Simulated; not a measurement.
# YGe2Al2, PBE0 with spin-orbit coupling: a self-consistent calculation at fixed positions

Program: an electronic-structure code (development build), plane waves with its own PAW datasets. The cell matches entry 1537030 of the Crystallography Open Database, at 1.049 times its volume per atom.

## Input

Lengths are in Å, energies in eV and positions fractional. Keys for the starting density, mixing and convergence are left out.

```yaml
crystal:
  lattice:
    - [4.273002, 0.0, 0.0]
    - [-2.136501, 3.700532, 0.0]
    - [0.0, 0.0, 6.807335]
  atoms:
    - { symbol: "Y", position: [0.0, 0.0, 0.0] }
    - { symbol: Ge, position: [0.3333, 0.6667, 0.2573] }
    - { symbol: Ge, position: [0.6667, 0.3333, 0.7427] }
    - { symbol: Al, position: [0.3333, 0.6667, 0.642] }
    - { symbol: Al, position: [0.6667, 0.3333, 0.358] }
kpoints:
  mp_grid: { grid: [3, 3, 2], shift: [0, 0, 0] }
magnetization:
  noncollinear: true
  spin_orbit: true
scf:
  occupations: { method: fermi_dirac, width: 0.0678 }
hamiltonian:
  pseudopotentials: { kind: paw_fr }
  xc: pbe0
basis:
  ecutwfc: 420
```

## Result

The hybrid ran on the mesh above. Its free energy and density were then corrected to a 5×5×3 mesh, by adding the change that a PBE run showed between the two meshes.

- Free energy: -13518.6418 eV per cell, -2703.7284 eV per atom (its zero depends on the PAW datasets)
- Valence electrons: 45
- k-points at the start of the run: 8
- Spin: spinor wavefunctions, with every site's spin moment under 0.01 μB

Electrons near each atom are the smooth valence density's integral over a sphere (radii in Å: Y 1.40, Ge 1.40, Al 1.40). The spheres may overlap, only waves up to 11 Å⁻¹ are summed, and the values aren't ionic charges.

| Atom | Electrons |
|---|---|
| Y 1 | 8.76 |
| Ge 2 | 13.20 |
| Ge 3 | 13.20 |
| Al 4 | 2.12 |
| Al 5 | 2.12 |

Long-wave Fourier components of the smooth valence density, as its integral over the cell times exp(-iG·r), in electrons:

| h k l | d, Å | Re | Im |
|---|---|---|---|
| 0 0 1 | 6.807 | 5.24 | 0.00 |
| 1 0 0 | 3.700 | -5.38 | 0.00 |
| 0 1 0 | 3.700 | -5.38 | 0.00 |
| 1 -1 0 | 3.700 | -5.43 | 0.00 |
| 0 0 2 | 3.404 | -15.2 | 0.00 |
| 1 0 1 | 3.251 | -10.2 | 0.00 |
| 1 0 -1 | 3.251 | 23.2 | 0.00 |
| 0 1 1 | 3.251 | 23.2 | 0.00 |
| 0 1 -1 | 3.251 | -10.2 | 0.00 |
| 1 -1 1 | 3.251 | 23.3 | 0.00 |
| 1 -1 -1 | 3.251 | -10.2 | 0.00 |
| 0 1 2 | 2.505 | 11.5 | 0.00 |
| 0 1 -2 | 2.505 | 14.0 | 0.00 |
| 1 0 2 | 2.505 | 14.0 | 0.00 |

This state isn't known to be the ground state.
